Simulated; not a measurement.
# SbNa2Ti2O, a composed functional: a self-consistent calculation at fixed positions

Program: an electronic-structure code (development build), plane waves with its own PAW datasets. The cell is a crystal's, with a point defect. It was generated, and needn't be a real material.

## Input

Lengths are in Å, energies in eV and positions fractional. Keys for the starting density, mixing and convergence are left out.

```yaml
crystal:
  lattice:
    - [0.008542, 4.177374, -1.0e-06]
    - [4.182815, 0.008542, 0.044253]
    - [2.007453, 2.09296, -8.404764]
  atoms:
    - { symbol: Sb, position: [0.840672, 0.844188, 0.263587] }
    - { symbol: Na, position: [0.393166, 0.294793, 0.357001] }
    - { symbol: Na, position: [0.680509, 0.701842, 0.633246] }
    - { symbol: Ti, position: [0.48153, 0.042066, 0.003729], spin: 1.0 }
    - { symbol: Ti, position: [0.98397, 0.511493, 0.007992], spin: 1.0 }
    - { symbol: O, position: [0.535904, 0.515188, 0.984822] }
kpoints:
  mp_grid: { grid: [5, 5, 2], shift: [0, 0, 0] }
magnetization:
  spin_polarized: true
scf:
  occupations: { method: cold, width: 0.201 }
hamiltonian:
  pseudopotentials: { kind: paw }
  xc: { exchange: pbesol, correlation: pbesol, exx: { coeff: 0.122 } }
total_charge: 1
basis:
  ecutwfc: 420
```

## Result

- Free energy: -14899.4997 eV per cell, -2483.2500 eV per atom (its zero depends on the PAW datasets)
- Energy extrapolated to zero smearing: -14899.5076 eV per cell
- Valence electrons: 62
- k-points at the start of the run: 26
- Spin: collinear
- Total spin moment of the cell: about 2.0 μB

Electrons near each atom are the smooth valence density's integral over a sphere (radii in Å: Sb 1.40, Na 1.40, Ti 1.40, O 0.95). The spheres may overlap, only waves up to 11 Å⁻¹ are summed, and the values aren't ionic charges. The spin moments are the program's own, from other spheres that don't overlap.

| Atom | Electrons | Spin moment, μB |
|---|---|---|
| Sb 1 | 13.13 | -0.07 |
| Na 2 | 8.31 | -0.01 |
| Na 3 | 8.14 | 0.01 |
| Ti 4 | 10.79 | 0.67 |
| Ti 5 | 10.83 | 0.52 |
| O 6 | 5.70 | -0.03 |

Long-wave Fourier components of the smooth valence density, as its integral over the cell times exp(-iG·r), in electrons:

| h k l | d, Å | Re | Im |
|---|---|---|---|
| 0 0 1 | 8.425 | 15.8 | -14.5 |
| 0 0 2 | 4.213 | 9.32 | 1.46 |
| 0 1 0 | 4.079 | -3.29 | 7.85 |
| 1 0 1 | 4.055 | 1.00 | -5.77 |
| 1 0 0 | 4.055 | -7.78 | 12.4 |
| 0 1 1 | 4.039 | -4.67 | -8.62 |
| 0 1 -1 | 3.389 | -0.63 | 3.51 |
| 1 0 2 | 3.352 | 0.79 | -9.47 |
| 1 0 -1 | 3.352 | 0.34 | 2.40 |
| 0 1 2 | 3.321 | 2.15 | -7.36 |
| 1 1 1 | 2.962 | 11.6 | 0.68 |
| 1 -1 0 | 2.950 | 11.6 | -7.20 |
| 0 0 3 | 2.808 | 31.0 | 8.68 |
| 1 1 0 | 2.807 | -20.1 | 8.57 |

This state isn't known to be the ground state.
